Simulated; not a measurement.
# SeLi, r2SCAN: a self-consistent calculation at fixed positions

Program: an electronic-structure code (development build), plane waves with its own PAW datasets. The system is an isolated atom, molecule or cluster in a periodic box.

## Input

Lengths are in Å, energies in eV and positions fractional. Keys for the starting density, mixing and convergence are left out.

```yaml
crystal:
  lattice:
    - [10.736465, 0.0, 0.0]
    - [0.0, 11.296157, 0.0]
    - [0.0, 0.0, 11.451406]
  atoms:
    - { symbol: Se, position: [0.729012, 0.82608, 0.070974] }
    - { symbol: Li, position: [0.664011, 0.641679, 0.847083] }
kpoints:
  mp_grid: { grid: [1, 1, 1], shift: [0.0, 0.0, 0.0] }
magnetization:
  spin_polarized: false
scf:
  occupations: { method: fermi_dirac, width: 0.0353 }
  lower_state_search: "off"
hamiltonian:
  pseudopotentials: { kind: paw }
  xc: r2scan
basis:
  ecutwfc: 500
```

## Result

- Free energy: -5680.5257 eV per cell, -2840.2629 eV per atom (its zero depends on the PAW datasets)
- Energy extrapolated to zero smearing: -5680.4860 eV per cell
- Valence electrons: 19
- k-points at the start of the run: 1
- Spin: not polarised

Electrons near each atom are the smooth valence density's integral over a sphere (radii in Å: Se 1.40, Li 1.40). The spheres may overlap, only waves up to 11 Å⁻¹ are summed, and the values aren't ionic charges.

| Atom | Electrons |
|---|---|
| Se 1 | 14.65 |
| Li 2 | 2.07 |

Long-wave Fourier components of the smooth valence density, as its integral over the cell times exp(-iG·r), in electrons:

| h k l | d, Å | Re | Im |
|---|---|---|---|
| 0 0 1 | 11.451 | 15.9 | -5.07 |
| 0 1 0 | 11.296 | 5.96 | 16.1 |
| 1 0 0 | 10.736 | -3.25 | 17.8 |
| 0 1 1 | 8.042 | 10.0 | 9.41 |
| 0 1 -1 | 8.042 | 1.10 | 17.6 |
| 1 0 1 | 7.832 | 2.50 | 14.9 |
| 1 0 -1 | 7.832 | -7.53 | 14.9 |
| 1 1 0 | 7.782 | -15.3 | 3.13 |
| 1 -1 0 | 7.782 | 14.8 | 8.52 |
| 1 1 1 | 6.436 | -9.42 | 8.61 |
| 1 1 -1 | 6.436 | -16.8 | -2.03 |
| 1 -1 1 | 6.436 | 16.1 | 3.99 |
| 1 -1 -1 | 6.436 | 8.45 | 11.0 |
| 0 0 2 | 5.726 | 8.54 | -9.13 |

This state isn't known to be the ground state.
